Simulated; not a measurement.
# OsF6K, HSE06: a self-consistent calculation at fixed positions

Program: an electronic-structure code (development build), plane waves with its own PAW datasets. The cell is strained, with displaced atoms. It was generated, and needn't be a real material.

## Input

Lengths are in Å, energies in eV and positions fractional. Keys for the starting density, mixing and convergence are left out.

```yaml
crystal:
  lattice:
    - [5.037332, 0.005523, 0.038831]
    - [-0.624122, 4.885707, 0.017915]
    - [-0.592252, -0.676124, 4.92506]
  atoms:
    - { symbol: Os, position: [0.004278, 0.003765, 0.993937] }
    - { symbol: F, position: [0.728957, 0.792806, 0.106378] }
    - { symbol: F, position: [0.10808, 0.713566, 0.788472] }
    - { symbol: F, position: [0.786333, 0.097065, 0.703097] }
    - { symbol: F, position: [0.275776, 0.205313, 0.899612] }
    - { symbol: F, position: [0.893218, 0.282045, 0.206016] }
    - { symbol: F, position: [0.205033, 0.902793, 0.290863] }
    - { symbol: K, position: [0.503376, 0.50319, 0.508064] }
kpoints:
  mp_grid: { grid: [2, 2, 2], shift: [0, 0, 0] }
magnetization:
  spin_polarized: false
scf:
  occupations: { method: fermi_dirac, width: 0.1287 }
hamiltonian:
  pseudopotentials: { kind: paw }
  xc: hse06
basis:
  ecutwfc: 420
```

## Result

The hybrid ran on the mesh above. Its free energy and density were then corrected to a 4×4×4 mesh, by adding the change that a PBE run showed between the two meshes.

- Free energy: -17771.6798 eV per cell, -2221.4600 eV per atom (its zero depends on the PAW datasets)
- Valence electrons: 67
- k-points at the start of the run: 8
- Spin: not polarised

Electrons near each atom are the smooth valence density's integral over a sphere (radii in Å: Os 1.40, F 0.96, K 1.40). The spheres may overlap, only waves up to 11 Å⁻¹ are summed, and the values aren't ionic charges.

| Atom | Electrons |
|---|---|
| Os 1 | 16.76 |
| F 2 | 6.82 |
| F 3 | 6.81 |
| F 4 | 6.80 |
| F 5 | 6.87 |
| F 6 | 6.81 |
| F 7 | 6.81 |
| K 8 | 7.79 |

Long-wave Fourier components of the smooth valence density, as the integral over the cell of the density times exp(-iG·r), in electrons:

| h k l | d, Å | Re | Im |
|---|---|---|---|
| 1 0 0 | 4.957 | 16.9 | -0.06 |
| 0 0 1 | 4.933 | 15.3 | 0.58 |
| 0 1 0 | 4.844 | 16.6 | -0.12 |
| 1 0 -1 | 3.743 | 13.5 | -0.33 |
| 1 -1 0 | 3.736 | 13.8 | -0.20 |
| 0 1 -1 | 3.708 | 13.3 | -0.40 |
| 1 0 1 | 3.293 | 18.0 | -0.86 |
| 0 1 1 | 3.250 | 16.2 | -0.63 |
| 1 1 0 | 3.245 | 17.3 | -0.31 |
| 1 -1 1 | 2.986 | 9.86 | -0.26 |
| 1 -1 -1 | 2.971 | 11.0 | -0.21 |
| 1 1 -1 | 2.953 | 9.57 | -0.99 |
| 1 1 1 | 2.520 | -19.6 | -0.09 |
| 2 0 0 | 2.478 | -4.38 | -0.77 |

This state isn't known to be the ground state.
